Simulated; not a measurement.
# Bi2YIF4, a composed functional: a self-consistent calculation at fixed positions

Program: an electronic-structure code (development build), plane waves with its own PAW datasets. The cell is a known structure type with other elements put in, then strained and with its atoms displaced. It was generated, and needn't be a real material.

## Input

Lengths are in Å, energies in eV and positions fractional. Keys for the starting density, mixing and convergence are left out.

```yaml
crystal:
  lattice:
    - [3.909993, -0.018828, 0.101485]
    - [-0.018828, 4.075813, -0.170067]
    - [0.248708, -0.41678, 9.850155]
  atoms:
    - { symbol: Bi, position: [0.501714, 0.463873, 0.73292] }
    - { symbol: Bi, position: [0.519706, 0.487384, 0.235575] }
    - { symbol: "Y", position: [0.962386, 0.01813, 0.011913] }
    - { symbol: I, position: [0.985017, 0.04873, 0.508114] }
    - { symbol: F, position: [0.517734, 0.021776, 0.866691] }
    - { symbol: F, position: [0.025506, 0.533623, 0.872374] }
    - { symbol: F, position: [0.501438, 0.026491, 0.138543] }
    - { symbol: F, position: [0.975511, 0.520137, 0.144724] }
kpoints:
  mp_grid: { grid: [5, 5, 2], shift: [0.0, 0.0, 0.5] }
magnetization:
  spin_polarized: false
scf:
  occupations: { method: fermi_dirac }
  lower_state_search: "off"
hamiltonian:
  pseudopotentials: { kind: paw }
  xc:
    exchange: { pbe: { weight: 1.0, kappa: 0.501, mu: 0.2761 } }
    correlation: lyp
basis:
  ecutwfc: 420
```

## Result

- Free energy: -39562.0781 eV per cell, -4945.2598 eV per atom (its zero depends on the PAW datasets)
- Energy extrapolated to zero smearing: -39561.9994 eV per cell
- Valence electrons: 86
- k-points at the start of the run: 25
- Spin: not polarised

Electrons near each atom are the smooth valence density's integral over a sphere (radii in Å: Bi 1.40, Y 1.40, I 1.40, F 0.96). The spheres may overlap, only waves up to 11 Å⁻¹ are summed, and the values aren't ionic charges.

| Atom | Electrons |
|---|---|
| Bi 1 | 12.70 |
| Bi 2 | 13.12 |
| Y 3 | 8.89 |
| I 4 | 15.06 |
| F 5 | 6.73 |
| F 6 | 6.74 |
| F 7 | 6.84 |
| F 8 | 6.85 |

Long-wave Fourier components of the smooth valence density, as its integral over the cell times exp(-iG·r), in electrons:

| h k l | d, Å | Re | Im |
|---|---|---|---|
| 0 0 1 | 9.815 | 11.5 | -0.55 |
| 0 0 2 | 4.907 | -4.25 | -6.69 |
| 0 1 0 | 4.065 | -1.36 | -7.41 |
| 1 0 0 | 3.906 | -1.31 | 4.74 |
| 0 1 -1 | 3.872 | -6.01 | 2.48 |
| 1 0 1 | 3.694 | -3.57 | 0.78 |
| 0 1 1 | 3.649 | -3.80 | 3.96 |
| 1 0 -1 | 3.568 | -7.52 | 0.89 |
| 0 0 3 | 3.272 | -23.4 | 2.39 |
| 0 1 -2 | 3.267 | 34.0 | -2.76 |
| 1 0 2 | 3.135 | 33.2 | 2.45 |
| 0 1 2 | 3.009 | 28.5 | 0.00 |
| 1 0 -2 | 2.983 | 28.7 | -0.57 |
| 1 -1 0 | 2.825 | 7.02 | -0.44 |

This state isn't known to be the ground state.
